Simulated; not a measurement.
# C6Al4Zr3, PBE: a self-consistent calculation at fixed positions

Program: an electronic-structure code (development build), plane waves with its own PAW datasets. The cell is strained, with displaced atoms. It was generated, and needn't be a real material.

## Input

Lengths are in Å, energies in eV and positions fractional. Keys for the starting density, mixing and convergence are left out.

```yaml
crystal:
  lattice:
    - [1.632001, 2.815082, -0.01307]
    - [-1.621343, 2.808929, -0.013019]
    - [-0.003802, -1.948786, 15.976651]
  atoms:
    - { symbol: C, position: [0.987043, 0.002906, 0.999722] }
    - { symbol: Al, position: [0.52377, 0.55668, 0.606171] }
    - { symbol: C, position: [0.392426, 0.38239, 0.161921] }
    - { symbol: Zr, position: [0.923617, 0.919529, 0.751847] }
    - { symbol: C, position: [0.244385, 0.218008, 0.657542] }
    - { symbol: Al, position: [0.457285, 0.446251, 0.342475] }
    - { symbol: C, position: [0.613173, 0.604098, 0.825611] }
    - { symbol: C, position: [0.475623, 0.502953, 0.492319] }
    - { symbol: Al, position: [0.085907, 0.060618, 0.220274] }
    - { symbol: C, position: [0.100677, 0.113355, 0.336278] }
    - { symbol: Al, position: [0.16221, 0.166134, 0.464583] }
    - { symbol: Zr, position: [0.299397, 0.293701, 0.916598] }
    - { symbol: Zr, position: [0.676871, 0.703154, 0.073239] }
kpoints:
  mp_grid: { grid: [6, 6, 2], shift: [0.5, 0.5, 0.0] }
magnetization:
  spin_polarized: false
scf:
  occupations: { method: fermi_dirac }
  lower_state_search: "off"
hamiltonian:
  pseudopotentials: { kind: paw }
  xc: pbe
basis:
  ecutwfc: 420
```

## Result

- Free energy: -16211.2570 eV per cell, -1247.0198 eV per atom (its zero depends on the PAW datasets)
- Energy extrapolated to zero smearing: -16211.2094 eV per cell
- Valence electrons: 72
- k-points at the start of the run: 36
- Spin: not polarised

Electrons near each atom are the smooth valence density's integral over a sphere (radii in Å: C 1.06, Al 1.40, Zr 1.40). The spheres may overlap, only waves up to 11 Å⁻¹ are summed, and the values aren't ionic charges.

| Atom | Electrons |
|---|---|
| C 1 | 4.03 |
| Al 2 | 3.16 |
| C 3 | 3.93 |
| Zr 4 | 10.46 |
| C 5 | 3.94 |
| Al 6 | 3.38 |
| C 7 | 3.95 |
| C 8 | 4.19 |
| Al 9 | 3.06 |
| C 10 | 4.34 |
| Al 11 | 3.31 |
| Zr 12 | 10.42 |
| Zr 13 | 10.53 |

Long-wave Fourier components of the smooth valence density, as its integral over the cell times exp(-iG·r), in electrons:

| h k l | d, Å | Re | Im |
|---|---|---|---|
| 0 0 1 | 15.967 | 14.3 | 8.16 |
| 0 0 2 | 7.984 | 1.10 | 1.00 |
| 0 0 3 | 5.322 | 1.58 | -8.34 |
| 0 0 4 | 3.992 | 1.03 | -1.01 |
| 0 0 5 | 3.193 | -7.81 | 4.24 |
| 1 0 0 | 2.815 | -1.07 | -2.28 |
| 1 1 -1 | 2.809 | -0.99 | 1.21 |
| 0 1 0 | 2.806 | 0.23 | -1.88 |
| 1 0 -1 | 2.803 | -1.35 | -0.58 |
| 0 1 -1 | 2.794 | -0.44 | -1.00 |
| 1 1 0 | 2.790 | -1.06 | 0.87 |
| 1 1 -2 | 2.743 | -2.59 | -5.16 |
| 1 0 1 | 2.743 | -1.28 | 5.81 |
| 0 1 1 | 2.734 | -0.61 | 5.24 |

This state isn't known to be the ground state.
